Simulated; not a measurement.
# SnMnSc6, PBE: a self-consistent calculation at fixed positions

Program: an electronic-structure code (development build), plane waves with its own PAW datasets. The cell is disordered. It was generated, and needn't be a real material.

## Input

Lengths are in Å, energies in eV and positions fractional. Keys for the starting density, mixing and convergence are left out.

```yaml
crystal:
  lattice:
    - [6.043813, -0.015697, 0.242049]
    - [-0.947364, 6.106605, 0.35458]
    - [1.409535, -0.599394, 5.292915]
  atoms:
    - { symbol: Sn, position: [0.70582, 0.144451, 0.096667] }
    - { symbol: Mn, position: [0.951666, 0.713893, 0.269398] }
    - { symbol: Sc, position: [0.487678, 0.538595, 0.275282] }
    - { symbol: Sc, position: [0.988473, 0.818163, 0.768153] }
    - { symbol: Sc, position: [0.457662, 0.806622, 0.855797] }
    - { symbol: Sc, position: [0.573944, 0.343972, 0.719918] }
    - { symbol: Sc, position: [0.163071, 0.153041, 0.143413] }
    - { symbol: Sc, position: [0.080172, 0.33167, 0.688617] }
kpoints:
  mp_grid: { grid: [3, 3, 4], shift: [0.5, 0.5, 0.5] }
magnetization:
  spin_polarized: false
scf:
  occupations: { method: fermi_dirac }
  lower_state_search: "off"
hamiltonian:
  pseudopotentials: { kind: paw }
  xc: pbe
basis:
  ecutwfc: 420
```

## Result

- Free energy: -22734.7218 eV per cell, -2841.8402 eV per atom (its zero depends on the PAW datasets)
- Energy extrapolated to zero smearing: -22734.4899 eV per cell
- Valence electrons: 95
- k-points at the start of the run: 18
- Spin: not polarised

Electrons near each atom are the smooth valence density's integral over a sphere (radii in Å: Sn 1.40, Mn 1.40, Sc 1.40). The spheres may overlap, only waves up to 11 Å⁻¹ are summed, and the values aren't ionic charges.

| Atom | Electrons |
|---|---|
| Sn 1 | 12.46 |
| Mn 2 | 14.08 |
| Sc 3 | 9.55 |
| Sc 4 | 9.53 |
| Sc 5 | 9.53 |
| Sc 6 | 9.56 |
| Sc 7 | 9.61 |
| Sc 8 | 9.57 |

Long-wave Fourier components of the smooth valence density, as its integral over the cell times exp(-iG·r), in electrons:

| h k l | d, Å | Re | Im |
|---|---|---|---|
| 0 1 0 | 6.109 | -2.04 | -0.28 |
| 1 0 0 | 5.730 | 5.37 | 4.70 |
| 0 0 1 | 5.260 | 13.5 | -2.60 |
| 1 0 1 | 4.579 | -0.54 | -0.87 |
| 1 -1 0 | 4.487 | 7.42 | -7.02 |
| 0 1 -1 | 4.086 | 10.0 | -3.83 |
| 1 -1 1 | 3.957 | -12.2 | -2.30 |
| 1 1 0 | 3.927 | 6.47 | 9.49 |
| 0 1 1 | 3.893 | 17.3 | -2.56 |
| 1 1 1 | 3.427 | 10.0 | -1.44 |
| 1 0 -1 | 3.420 | -8.54 | 6.80 |
| 0 2 0 | 3.055 | -22.5 | -1.33 |
| 1 -1 -1 | 3.046 | -0.29 | 11.0 |
| 1 1 -1 | 2.926 | -3.19 | -2.12 |

This state isn't known to be the ground state.
